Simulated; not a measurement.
# Er2As4Cu2, PBE: a self-consistent calculation at fixed positions

Program: an electronic-structure code (development build), plane waves with its own PAW datasets. The cell is strained, with displaced atoms. It was generated, and needn't be a real material.

## Input

Lengths are in Å, energies in eV and positions fractional. Keys for the starting density, mixing and convergence are left out.

```yaml
crystal:
  lattice:
    - [4.012515, 0.065156, -0.002304]
    - [0.065156, 4.006925, 0.049205]
    - [-0.005843, 0.124789, 10.1383]
  atoms:
    - { symbol: Er, position: [0.249403, 0.250671, 0.229928] }
    - { symbol: Er, position: [0.758788, 0.775947, 0.76072] }
    - { symbol: As, position: [0.753325, 0.243629, 0.99757] }
    - { symbol: As, position: [0.250175, 0.758226, 0.004375] }
    - { symbol: As, position: [0.762482, 0.765564, 0.336616] }
    - { symbol: As, position: [0.25406, 0.226122, 0.659943] }
    - { symbol: Cu, position: [0.74616, 0.257783, 0.499151] }
    - { symbol: Cu, position: [0.259794, 0.758136, 0.497632] }
kpoints:
  mp_grid: { grid: [5, 5, 2], shift: [0.5, 0.5, 0.5] }
magnetization:
  spin_polarized: false
scf:
  occupations: { method: fermi_dirac }
  lower_state_search: "off"
hamiltonian:
  pseudopotentials: { kind: paw }
  xc: pbe
basis:
  ecutwfc: 420
```

## Result

- Free energy: -56852.5726 eV per cell, -7106.5716 eV per atom (its zero depends on the PAW datasets)
- Energy extrapolated to zero smearing: -56852.0120 eV per cell
- Valence electrons: 142
- k-points at the start of the run: 25
- Spin: not polarised

Electrons near each atom are the smooth valence density's integral over a sphere (radii in Å: Er 1.40, As 1.40, Cu 1.40). The spheres may overlap, only waves up to 11 Å⁻¹ are summed, and the values aren't ionic charges.

| Atom | Electrons |
|---|---|
| Er 1 | 19.95 |
| Er 2 | 19.96 |
| As 3 | 13.90 |
| As 4 | 13.90 |
| As 5 | 14.14 |
| As 6 | 14.16 |
| Cu 7 | 18.44 |
| Cu 8 | 18.45 |

Long-wave Fourier components of the smooth valence density, as the integral over the cell of the density times exp(-iG·r), in electrons:

| h k l | d, Å | Re | Im |
|---|---|---|---|
| 0 0 1 | 10.136 | -19.3 | -0.60 |
| 0 0 2 | 5.068 | 12.1 | -2.01 |
| 1 0 0 | 4.011 | 0.47 | -0.04 |
| 0 1 0 | 4.004 | 6.75 | -0.17 |
| 0 1 1 | 3.756 | -12.9 | 2.41 |
| 1 0 -1 | 3.732 | 15.2 | -0.62 |
| 1 0 1 | 3.727 | -12.5 | -0.92 |
| 0 1 -1 | 3.693 | 12.1 | -4.01 |
| 0 0 3 | 3.379 | 3.46 | -1.41 |
| 0 1 2 | 3.180 | -26.2 | -0.77 |
| 1 0 -2 | 3.148 | 22.7 | -1.70 |
| 1 0 2 | 3.142 | -27.1 | 0.37 |
| 0 1 -2 | 3.105 | 20.8 | -0.42 |
| 1 1 0 | 2.881 | 0.73 | 1.28 |

This state isn't known to be the ground state. Spin polarisation was switched off, and a magnetic state may lie much lower.
